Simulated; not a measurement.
# O8Ni4Ti2, PBE +U: a self-consistent calculation at fixed positions

Program: an electronic-structure code (development build), plane waves with its own PAW datasets. The cell is a known structure type with other elements put in, at an estimated volume. It was generated, and needn't be a real material.

## Input

Lengths are in Å, energies in eV and positions fractional. Keys for the starting density, mixing and convergence are left out.

```yaml
crystal:
  lattice:
    - [0.0, 4.28040718, 4.28040718]
    - [4.28040718, 0.0, 4.28040718]
    - [4.28040718, 4.28040718, 0.0]
  atoms:
    - { symbol: O, position: [0.2639, 0.2639, 0.2639] }
    - { symbol: O, position: [0.2917, 0.7361, 0.7361] }
    - { symbol: O, position: [0.2639, 0.2639, 0.7083] }
    - { symbol: O, position: [0.7361, 0.2917, 0.7361] }
    - { symbol: O, position: [0.7083, 0.2639, 0.2639] }
    - { symbol: O, position: [0.7361, 0.7361, 0.7361] }
    - { symbol: O, position: [0.2639, 0.7083, 0.2639] }
    - { symbol: O, position: [0.7361, 0.7361, 0.2917] }
    - { symbol: Ni, position: [0.5, 0.5, 0.5] }
    - { symbol: Ni, position: [0.0, 0.5, 0.5] }
    - { symbol: Ni, position: [0.5, 0.5, 0.0] }
    - { symbol: Ni, position: [0.5, 0.0, 0.5] }
    - { symbol: Ti, position: [0.125, 0.125, 0.125] }
    - { symbol: Ti, position: [0.875, 0.875, 0.875] }
kpoints:
  mp_grid: { grid: [4, 4, 4], shift: [0.0, 0.0, 0.0] }
magnetization:
  spin_polarized: true
scf:
  occupations: { method: methfessel_paxton, width: 0.0854 }
hamiltonian:
  pseudopotentials: { kind: paw }
  xc: pbe
  hubbard:
    projectors: all-electron-ortho-atomic
    sites:
      - { species: Ni, l: d, u_eff: 4.38 }
      - { species: Ti, l: d, u_eff: 4.76 }
basis:
  ecutwfc: 420
```

## Result

- Free energy: -32886.5007 eV per cell, -2349.0358 eV per atom (its zero depends on the PAW datasets)
- Energy extrapolated to zero smearing: -32886.5007 eV per cell
- Valence electrons: 144
- k-points at the start of the run: 8
- Spin: collinear
- Total spin moment of the cell: about 8.0 μB

Electrons near each atom are the smooth valence density's integral over a sphere (radii in Å: O 0.95, Ni 1.38, Ti 1.40). The spheres may overlap, only waves up to 11 Å⁻¹ are summed, and the values aren't ionic charges. The spin moments are the program's own, from other spheres that don't overlap.

| Atom | Electrons | Spin moment, μB |
|---|---|---|
| O 1 | 5.70 | 0.04 |
| O 2 | 5.70 | 0.04 |
| O 3 | 5.70 | 0.04 |
| O 4 | 5.70 | 0.04 |
| O 5 | 5.70 | 0.04 |
| O 6 | 5.70 | 0.04 |
| O 7 | 5.70 | 0.04 |
| O 8 | 5.70 | 0.04 |
| Ni 9 | 17.88 | 1.60 |
| Ni 10 | 17.88 | 1.60 |
| Ni 11 | 17.88 | 1.60 |
| Ni 12 | 17.88 | 1.60 |
| Ti 13 | 10.85 | 0.31 |
| Ti 14 | 10.85 | 0.31 |

Long-wave Fourier components of the smooth valence density, as its integral over the cell times exp(-iG·r), in electrons:

| h k l | d, Å | Re | Im |
|---|---|---|---|
| 0 1 0 | 4.943 | -24.2 | 0.00 |
| 1 0 0 | 4.943 | -24.2 | 0.00 |
| 1 1 1 | 4.943 | 24.2 | 0.00 |
| 0 0 1 | 4.943 | -24.2 | 0.00 |
| 1 2 1 | 3.027 | -15.2 | 0.00 |
| 2 1 1 | 3.027 | -15.2 | 0.00 |
| 0 1 -1 | 3.027 | 15.2 | 0.00 |
| 1 0 -1 | 3.027 | 15.2 | 0.00 |
| 1 1 2 | 3.027 | -15.2 | 0.00 |
| 1 -1 0 | 3.027 | 15.2 | 0.00 |
| 0 2 1 | 2.581 | -32.5 | 0.00 |
| 1 2 2 | 2.581 | -32.5 | 0.00 |
| 2 0 1 | 2.581 | -32.5 | 0.00 |
| 2 1 2 | 2.581 | -32.5 | 0.00 |

This state isn't known to be the ground state.
